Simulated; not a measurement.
# Fe2Mn4O8, PBE +U: a self-consistent calculation at fixed positions

Program: an electronic-structure code (development build), plane waves with its own PAW datasets. The cell is a known structure type with other elements put in, at an estimated volume. It was generated, and needn't be a real material.

## Input

Lengths are in Å, energies in eV and positions fractional. Keys for the starting density, mixing and convergence are left out.

```yaml
crystal:
  lattice:
    - [0.0, 3.95026875, 3.95026875]
    - [3.95026875, 0.0, 3.95026875]
    - [3.95026875, 3.95026875, 0.0]
  atoms:
    - { symbol: Fe, position: [0.125, 0.125, 0.125], spin: 4.0 }
    - { symbol: Fe, position: [0.875, 0.875, 0.875], spin: 4.0 }
    - { symbol: Mn, position: [0.5, 0.5, 0.5], spin: -4.5 }
    - { symbol: Mn, position: [0.0, 0.5, 0.5], spin: -4.5 }
    - { symbol: Mn, position: [0.5, 0.5, 0.0], spin: -4.5 }
    - { symbol: Mn, position: [0.5, 0.0, 0.5], spin: -4.5 }
    - { symbol: O, position: [0.2641, 0.2641, 0.2641] }
    - { symbol: O, position: [0.2923, 0.7359, 0.7359] }
    - { symbol: O, position: [0.2641, 0.2641, 0.7077] }
    - { symbol: O, position: [0.7359, 0.2923, 0.7359] }
    - { symbol: O, position: [0.7077, 0.2641, 0.2641] }
    - { symbol: O, position: [0.7359, 0.7359, 0.7359] }
    - { symbol: O, position: [0.2641, 0.7077, 0.2641] }
    - { symbol: O, position: [0.7359, 0.7359, 0.2923] }
kpoints:
  mp_grid: { grid: [4, 4, 4], shift: [0.0, 0.0, 0.0] }
magnetization:
  spin_polarized: true
scf:
  occupations: { method: fermi_dirac, width: 0.0407 }
hamiltonian:
  pseudopotentials: { kind: paw }
  xc: pbe
  hubbard:
    projectors: all-electron-ortho-atomic
    sites:
      - { species: Fe, l: d, u_eff: 2.23 }
      - { species: Mn, l: d, u_eff: 4.71 }
basis:
  ecutwfc: 420
```

## Result

- Free energy: -29080.0176 eV per cell, -2077.1441 eV per atom (its zero depends on the PAW datasets)
- Energy extrapolated to zero smearing: -29080.0176 eV per cell
- Valence electrons: 140
- k-points at the start of the run: 36 (the crystal's symmetry wasn't imposed)
- Spin: collinear
- Total spin moment of the cell: about 0.0 μB

Electrons near each atom are the smooth valence density's integral over a sphere (radii in Å: Fe 1.40, Mn 1.40, O 0.95). The spheres may overlap, only waves up to 11 Å⁻¹ are summed, and the values aren't ionic charges. The spin moments are the program's own, from other spheres that don't overlap.

| Atom | Electrons | Spin moment, μB |
|---|---|---|
| Fe 1 | 16.25 | 3.08 |
| Fe 2 | 16.25 | 3.08 |
| Mn 3 | 16.47 | -1.62 |
| Mn 4 | 16.46 | -1.64 |
| Mn 5 | 16.46 | -1.64 |
| Mn 6 | 16.46 | -1.62 |
| O 7 | 5.93 | 0.06 |
| O 8 | 5.93 | 0.06 |
| O 9 | 5.93 | 0.06 |
| O 10 | 5.93 | 0.05 |
| O 11 | 5.93 | 0.06 |
| O 12 | 5.93 | 0.06 |
| O 13 | 5.93 | 0.05 |
| O 14 | 5.93 | 0.06 |

Long-wave Fourier components of the smooth valence density, as its integral over the cell times exp(-iG·r), in electrons:

| h k l | d, Å | Re | Im |
|---|---|---|---|
| 0 0 1 | 4.561 | -11.5 | 0.00 |
| 0 1 0 | 4.561 | -11.4 | 0.00 |
| 1 0 0 | 4.561 | -11.5 | 0.00 |
| 1 1 1 | 4.561 | 11.5 | 0.00 |
| 1 0 1 | 3.950 | 0.03 | 0.00 |
| 1 2 1 | 2.793 | -22.7 | 0.00 |
| 2 1 1 | 2.793 | -22.9 | 0.00 |
| 0 1 -1 | 2.793 | 22.9 | 0.00 |
| 1 0 -1 | 2.793 | 22.7 | 0.00 |
| 1 1 2 | 2.793 | -22.9 | 0.00 |
| 1 -1 0 | 2.793 | 22.9 | 0.00 |
| 0 1 2 | 2.382 | -30.2 | 0.00 |
| 0 2 1 | 2.382 | -30.0 | 0.00 |
| 1 0 2 | 2.382 | -30.4 | 0.00 |

A later search on this cell and these settings reached a state 1.1 meV per atom lower, so the state above isn't the ground state.
